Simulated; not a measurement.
# Y2Sb2Ni2, r2SCAN: a self-consistent calculation at fixed positions

Program: an electronic-structure code (development build), plane waves with its own PAW datasets. The cell matches entry 1523479 of the Crystallography Open Database, at 1.007 times its volume per atom.

## Input

Lengths are in Å, energies in eV and positions fractional. Keys for the starting density, mixing and convergence are left out.

```yaml
crystal:
  lattice:
    - [3.16344428, 6.32688857, 3.16344428]
    - [3.16344428, 0.0, 3.16344428]
    - [-3.16344428, 0.0, 3.16344428]
  atoms:
    - { symbol: "Y", position: [0.0, 0.5, 0.5], spin: 0.0 }
    - { symbol: "Y", position: [0.5, 0.5, 0.0], spin: 0.0 }
    - { symbol: Sb, position: [0.0, 0.0, 0.0], spin: 0.0 }
    - { symbol: Sb, position: [0.5, 0.0, 0.5], spin: 0.0 }
    - { symbol: Ni, position: [0.25, 0.25, 0.0], spin: 2.0 }
    - { symbol: Ni, position: [0.75, 0.25, 0.5], spin: 2.0 }
kpoints:
  mp_grid: { grid: [3, 5, 4], shift: [0.5, 0.0, 0.5] }
magnetization:
  spin_polarized: true
scf:
  occupations: { method: fermi_dirac }
hamiltonian:
  pseudopotentials: { kind: paw }
  xc: r2scan
basis:
  ecutwfc: 500
```

## Result

- Free energy: -32414.2751 eV per cell, -5402.3792 eV per atom (its zero depends on the PAW datasets)
- Energy extrapolated to zero smearing: -32414.2727 eV per cell
- Valence electrons: 88
- k-points at the start of the run: 16
- Spin: collinear, with every site's spin moment under 0.01 μB

Electrons near each atom are the smooth valence density's integral over a sphere (radii in Å: Y 1.40, Sb 1.40, Ni 1.38). The spheres may overlap, only waves up to 11 Å⁻¹ are summed, and the values aren't ionic charges.

| Atom | Electrons |
|---|---|
| Y 1 | 9.00 |
| Y 2 | 9.00 |
| Sb 3 | 13.28 |
| Sb 4 | 13.28 |
| Ni 5 | 17.80 |
| Ni 6 | 17.80 |

Long-wave Fourier components of the smooth valence density, as its integral over the cell times exp(-iG·r), in electrons:

| h k l | d, Å | Re | Im |
|---|---|---|---|
| 0 1 0 | 3.653 | 7.79 | -29.8 |
| 1 0 1 | 3.653 | 7.79 | -29.8 |
| 1 0 -1 | 3.653 | 7.79 | -29.8 |
| 2 1 0 | 3.653 | 7.79 | 29.8 |
| 2 0 0 | 3.163 | 1.65 | 0.00 |
| 1 1 1 | 3.163 | 1.65 | 0.00 |
| 1 1 -1 | 3.163 | 1.65 | 0.00 |
| 1 -1 1 | 2.237 | 43.1 | 0.00 |
| 1 -1 -1 | 2.237 | 43.1 | 0.00 |
| 3 1 1 | 2.237 | 43.1 | 0.00 |
| 3 1 -1 | 2.237 | 43.1 | 0.00 |
| 0 0 2 | 2.237 | 43.1 | 0.00 |
| 2 2 0 | 2.237 | 43.1 | 0.00 |
| 2 -1 0 | 1.908 | 5.82 | -20.0 |

This state isn't known to be the ground state.
